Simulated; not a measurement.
# ClBi2O4TmFe2BaP2, a composed functional: a self-consistent calculation at fixed positions

Program: an electronic-structure code (development build), plane waves with its own PAW datasets. The cell is a stack of two films. It was generated, and needn't be a real material.

## Input

Lengths are in Å, energies in eV and positions fractional. Keys for the starting density, mixing and convergence are left out.

```yaml
crystal:
  lattice:
    - [3.753709, -0.032737, -0.015088]
    - [0.032737, -3.702906, 0.020117]
    - [-0.062325, -0.083103, 15.655132]
  atoms:
    - { symbol: Cl, position: [0.422623, 0.667446, 0.504335] }
    - { symbol: Bi, position: [0.926616, 0.210399, 0.052689] }
    - { symbol: Bi, position: [0.931439, 0.193553, 0.383432] }
    - { symbol: O, position: [0.426444, 0.172427, 0.135425] }
    - { symbol: O, position: [0.91528, 0.747954, 0.140297] }
    - { symbol: O, position: [0.387894, 0.171641, 0.297534] }
    - { symbol: O, position: [0.951605, 0.666757, 0.301613] }
    - { symbol: Tm, position: [0.473296, 0.677422, 0.232297] }
    - { symbol: Fe, position: [0.550799, 0.654505, 0.84832] }
    - { symbol: Fe, position: [0.064218, 0.195135, 0.857204] }
    - { symbol: Ba, position: [0.076197, 0.693489, 0.641451] }
    - { symbol: P, position: [0.550391, 0.20441, 0.768304] }
    - { symbol: P, position: [0.047836, 0.692288, 0.910883] }
kpoints:
  mp_grid: { grid: [5, 5, 2], shift: [0.5, 0.0, 0.5] }
magnetization:
  spin_polarized: false
scf:
  occupations: { method: fermi_dirac }
  lower_state_search: standard
hamiltonian:
  pseudopotentials: { kind: paw }
  xc: { exchange: r2scan, correlation: pbe }
basis:
  ecutwfc: 500
```

## Result

- Free energy: -57554.4602 eV per cell, -4427.2662 eV per atom (its zero depends on the PAW datasets)
- Energy extrapolated to zero smearing: -57554.2582 eV per cell
- Valence electrons: 136
- k-points at the start of the run: 25
- Spin: not polarised

Electrons near each atom are the smooth valence density's integral over a sphere (radii in Å: Cl 1.28, Bi 1.40, O 0.95, Tm 1.40, Fe 1.40, Ba 1.40, P 1.39). The spheres may overlap, only waves up to 11 Å⁻¹ are summed, and the values aren't ionic charges.

| Atom | Electrons |
|---|---|
| Cl 1 | 6.37 |
| Bi 2 | 12.72 |
| Bi 3 | 12.72 |
| O 4 | 5.67 |
| O 5 | 5.71 |
| O 6 | 5.79 |
| O 7 | 5.81 |
| Tm 8 | 21.22 |
| Fe 9 | 16.59 |
| Fe 10 | 16.64 |
| Ba 11 | 7.51 |
| P 12 | 5.00 |
| P 13 | 5.79 |

Long-wave Fourier components of the smooth valence density, as its integral over the cell times exp(-iG·r), in electrons:

| h k l | d, Å | Re | Im |
|---|---|---|---|
| 0 0 1 | 15.654 | 20.4 | -17.2 |
| 0 0 2 | 7.827 | -26.4 | 21.1 |
| 0 0 3 | 5.218 | -21.7 | 14.0 |
| 0 0 4 | 3.913 | -18.6 | -17.4 |
| 1 0 0 | 3.753 | 0.49 | -1.49 |
| 0 1 0 | 3.702 | -6.92 | 5.01 |
| 1 0 -1 | 3.656 | 0.95 | -5.67 |
| 1 0 1 | 3.643 | 4.19 | 12.5 |
| 0 1 1 | 3.612 | 7.25 | -6.79 |
| 0 1 -1 | 3.594 | -4.24 | -5.83 |
| 1 0 -2 | 3.395 | 23.7 | -0.99 |
| 1 0 2 | 3.373 | 21.2 | 10.6 |
| 0 1 2 | 3.361 | 18.6 | -18.0 |
| 0 1 -2 | 3.333 | -3.23 | -16.8 |

This state isn't known to be the ground state.
